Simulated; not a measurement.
# V2O2I2, r2SCAN: a self-consistent calculation at fixed positions

Program: an electronic-structure code (development build), plane waves with its own PAW datasets. The cell is a known structure type with other elements put in, then strained and with its atoms displaced. It was generated, and needn't be a real material.

## Input

Lengths are in Å, energies in eV and positions fractional. Keys for the starting density, mixing and convergence are left out.

```yaml
crystal:
  lattice:
    - [3.895655, -0.009955, -0.009513]
    - [-0.009955, 3.955286, -0.037966]
    - [-0.018044, -0.072009, 7.431455]
  atoms:
    - { symbol: V, position: [0.94678, 0.477327, 0.136012] }
    - { symbol: V, position: [0.525855, 0.967186, 0.833516] }
    - { symbol: O, position: [0.963771, 0.993727, 0.994245] }
    - { symbol: O, position: [0.546592, 0.534164, 0.02455] }
    - { symbol: I, position: [0.958271, 0.473854, 0.647575] }
    - { symbol: I, position: [0.471194, 0.995097, 0.362009] }
kpoints:
  mp_grid: { grid: [5, 5, 3], shift: [0.0, 0.0, 0.0] }
magnetization:
  spin_polarized: true
scf:
  occupations: { method: tetrahedron }
hamiltonian:
  pseudopotentials: { kind: paw }
  xc: r2scan
basis:
  ecutwfc: 500
```

## Result

- Free energy: -22028.3792 eV per cell, -3671.3965 eV per atom (its zero depends on the PAW datasets)
- Valence electrons: 72
- k-points at the start of the run: 38
- Spin: collinear
- Total spin moment of the cell: about 4.0 μB

Electrons near each atom are the smooth valence density's integral over a sphere (radii in Å: V 1.40, O 0.95, I 1.40). The spheres may overlap, only waves up to 11 Å⁻¹ are summed, and the values aren't ionic charges. The spin moments are the program's own, from other spheres that don't overlap.

| Atom | Electrons | Spin moment, μB |
|---|---|---|
| V 1 | 12.13 | 1.40 |
| V 2 | 11.67 | 1.91 |
| O 3 | 5.60 | -0.15 |
| O 4 | 5.67 | -0.18 |
| I 5 | 15.16 | -0.07 |
| I 6 | 15.15 | -0.07 |

Long-wave Fourier components of the smooth valence density, as its integral over the cell times exp(-iG·r), in electrons:

| h k l | d, Å | Re | Im |
|---|---|---|---|
| 0 0 1 | 7.430 | 5.90 | 1.20 |
| 0 1 0 | 3.955 | 0.25 | 0.28 |
| 1 0 0 | 3.896 | -0.59 | 8.39 |
| 0 0 2 | 3.715 | -1.37 | -1.92 |
| 0 1 -1 | 3.519 | -1.19 | 4.68 |
| 0 1 1 | 3.463 | -2.54 | -0.23 |
| 1 0 -1 | 3.457 | 4.74 | 0.64 |
| 1 0 1 | 3.443 | -0.86 | 8.84 |
| 1 -1 0 | 2.782 | -25.2 | -0.51 |
| 1 1 0 | 2.768 | -24.6 | -10.7 |
| 0 1 -2 | 2.734 | 2.56 | -32.9 |
| 1 0 -2 | 2.695 | -3.59 | 30.2 |
| 0 1 2 | 2.682 | -5.24 | 33.8 |
| 1 0 2 | 2.682 | 7.63 | -28.7 |

This state isn't known to be the ground state.
